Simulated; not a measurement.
# Ir4Y2Si4, a composed functional: a self-consistent calculation at fixed positions

Program: an electronic-structure code (development build), plane waves with its own PAW datasets. The cell is strained, with displaced atoms. It was generated, and needn't be a real material.

## Input

Lengths are in Å, energies in eV and positions fractional. Keys for the starting density, mixing and convergence are left out.

```yaml
crystal:
  lattice:
    - [4.162571, -0.059309, 0.073484]
    - [-0.059309, 4.090757, 0.038564]
    - [0.175408, 0.092054, 10.312733]
  atoms:
    - { symbol: Ir, position: [0.716319, 0.256179, 0.999519] }
    - { symbol: Ir, position: [0.251223, 0.760319, 0.026033] }
    - { symbol: Ir, position: [0.269805, 0.253804, 0.625386] }
    - { symbol: Ir, position: [0.709514, 0.720417, 0.374844] }
    - { symbol: "Y", position: [0.227727, 0.220138, 0.261596] }
    - { symbol: "Y", position: [0.731721, 0.759212, 0.757131] }
    - { symbol: Si, position: [0.760008, 0.261005, 0.500108] }
    - { symbol: Si, position: [0.263594, 0.767508, 0.500002] }
    - { symbol: Si, position: [0.260585, 0.233824, 0.861418] }
    - { symbol: Si, position: [0.769486, 0.779374, 0.128512] }
kpoints:
  mp_grid: { grid: [4, 5, 2], shift: [0.5, 0.5, 0.5] }
magnetization:
  spin_polarized: false
scf:
  occupations: { method: cold, width: 0.2475 }
  lower_state_search: "off"
hamiltonian:
  pseudopotentials: { kind: paw }
  xc: { exchange: { slater: 0.57, b88: 0.43 }, correlation: pbesol }
basis:
  ecutwfc: 420
```

## Result

- Free energy: -57073.9166 eV per cell, -5707.3917 eV per atom (its zero depends on the PAW datasets)
- Energy extrapolated to zero smearing: -57073.9257 eV per cell
- Valence electrons: 106
- k-points at the start of the run: 20
- Spin: not polarised

Electrons near each atom are the smooth valence density's integral over a sphere (radii in Å: Ir 1.40, Y 1.40, Si 1.40). The spheres may overlap, only waves up to 11 Å⁻¹ are summed, and the values aren't ionic charges.

| Atom | Electrons |
|---|---|
| Ir 1 | 16.10 |
| Ir 2 | 16.15 |
| Ir 3 | 16.31 |
| Ir 4 | 16.36 |
| Y 5 | 8.85 |
| Y 6 | 8.81 |
| Si 7 | 3.83 |
| Si 8 | 3.89 |
| Si 9 | 3.65 |
| Si 10 | 4.09 |

Long-wave Fourier components of the smooth valence density, as its integral over the cell times exp(-iG·r), in electrons:

| h k l | d, Å | Re | Im |
|---|---|---|---|
| 0 0 1 | 10.307 | 6.64 | -2.41 |
| 0 0 2 | 5.153 | 15.6 | -2.57 |
| 1 0 0 | 4.159 | -7.38 | -0.61 |
| 0 1 0 | 4.089 | 0.08 | -0.16 |
| 1 0 1 | 3.905 | 5.07 | 0.09 |
| 0 1 1 | 3.826 | 11.0 | 1.10 |
| 1 0 -1 | 3.811 | -3.70 | 1.79 |
| 0 1 -1 | 3.776 | -6.26 | 0.51 |
| 0 0 3 | 3.436 | 32.3 | -5.61 |
| 1 0 2 | 3.294 | -24.5 | -1.09 |
| 0 1 2 | 3.233 | -16.0 | -2.41 |
| 1 0 -2 | 3.183 | 19.0 | 2.04 |
| 0 1 -2 | 3.174 | 13.6 | 1.40 |
| 1 -1 0 | 2.959 | 10.4 | -2.87 |

This state isn't known to be the ground state.
